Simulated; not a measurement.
# ZrC6Cs2, PBE: a self-consistent calculation at fixed positions

Program: an electronic-structure code (development build), plane waves with its own PAW datasets. The cell is a known structure type with other elements put in, at an estimated volume. It was generated, and needn't be a real material.

## Input

Lengths are in Å, energies in eV and positions fractional. Keys for the starting density, mixing and convergence are left out.

```yaml
crystal:
  lattice:
    - [3.077691, 5.330715, 0.0]
    - [-3.077691, 5.330715, 0.0]
    - [0.0, 0.0, 4.810993]
  atoms:
    - { symbol: Zr, position: [0.0, 0.0, 0.0] }
    - { symbol: C, position: [0.16, 0.68, 0.198] }
    - { symbol: C, position: [0.16, 0.16, 0.198] }
    - { symbol: C, position: [0.68, 0.16, 0.198] }
    - { symbol: C, position: [0.84, 0.32, 0.802] }
    - { symbol: C, position: [0.32, 0.84, 0.802] }
    - { symbol: C, position: [0.84, 0.84, 0.802] }
    - { symbol: Cs, position: [0.3333, 0.3334, 0.692] }
    - { symbol: Cs, position: [0.6667, 0.6666, 0.308] }
kpoints:
  mp_grid: { grid: [4, 4, 4], shift: [0.0, 0.0, 0.0] }
magnetization:
  spin_polarized: false
scf:
  occupations: { method: cold, width: 0.0553 }
  lower_state_search: "off"
hamiltonian:
  pseudopotentials: { kind: paw }
  xc: pbe
basis:
  ecutwfc: 420
```

## Result

- Free energy: -17001.8679 eV per cell, -1889.0964 eV per atom (its zero depends on the PAW datasets)
- Energy extrapolated to zero smearing: -17001.8683 eV per cell
- Valence electrons: 54
- k-points at the start of the run: 24
- Spin: not polarised

Electrons near each atom are the smooth valence density's integral over a sphere (radii in Å: Zr 1.40, C 1.06, Cs 1.40). The spheres may overlap, only waves up to 11 Å⁻¹ are summed, and the values aren't ionic charges.

| Atom | Electrons |
|---|---|
| Zr 1 | 12.02 |
| C 2 | 3.35 |
| C 3 | 3.35 |
| C 4 | 3.35 |
| C 5 | 3.35 |
| C 6 | 3.35 |
| C 7 | 3.35 |
| Cs 8 | 6.75 |
| Cs 9 | 6.75 |

Long-wave Fourier components of the smooth valence density, as its integral over the cell times exp(-iG·r), in electrons:

| h k l | d, Å | Re | Im |
|---|---|---|---|
| 0 1 0 | 5.331 | 7.51 | 0.00 |
| 1 0 0 | 5.331 | 7.52 | 0.00 |
| 1 1 0 | 5.331 | 7.52 | 0.00 |
| 0 0 1 | 4.811 | 11.1 | 0.00 |
| 0 1 1 | 3.571 | 12.4 | 0.00 |
| 0 1 -1 | 3.571 | 7.22 | 0.00 |
| 1 0 1 | 3.571 | 12.4 | 0.00 |
| 1 0 -1 | 3.571 | 7.21 | 0.00 |
| 1 1 1 | 3.571 | 7.21 | 0.00 |
| 1 1 -1 | 3.571 | 12.4 | 0.00 |
| 1 2 0 | 3.078 | 7.97 | 0.00 |
| 1 -1 0 | 3.078 | 7.97 | 0.00 |
| 2 1 0 | 3.078 | 7.97 | 0.00 |
| 0 2 0 | 2.665 | -2.74 | 0.00 |

This state isn't known to be the ground state.
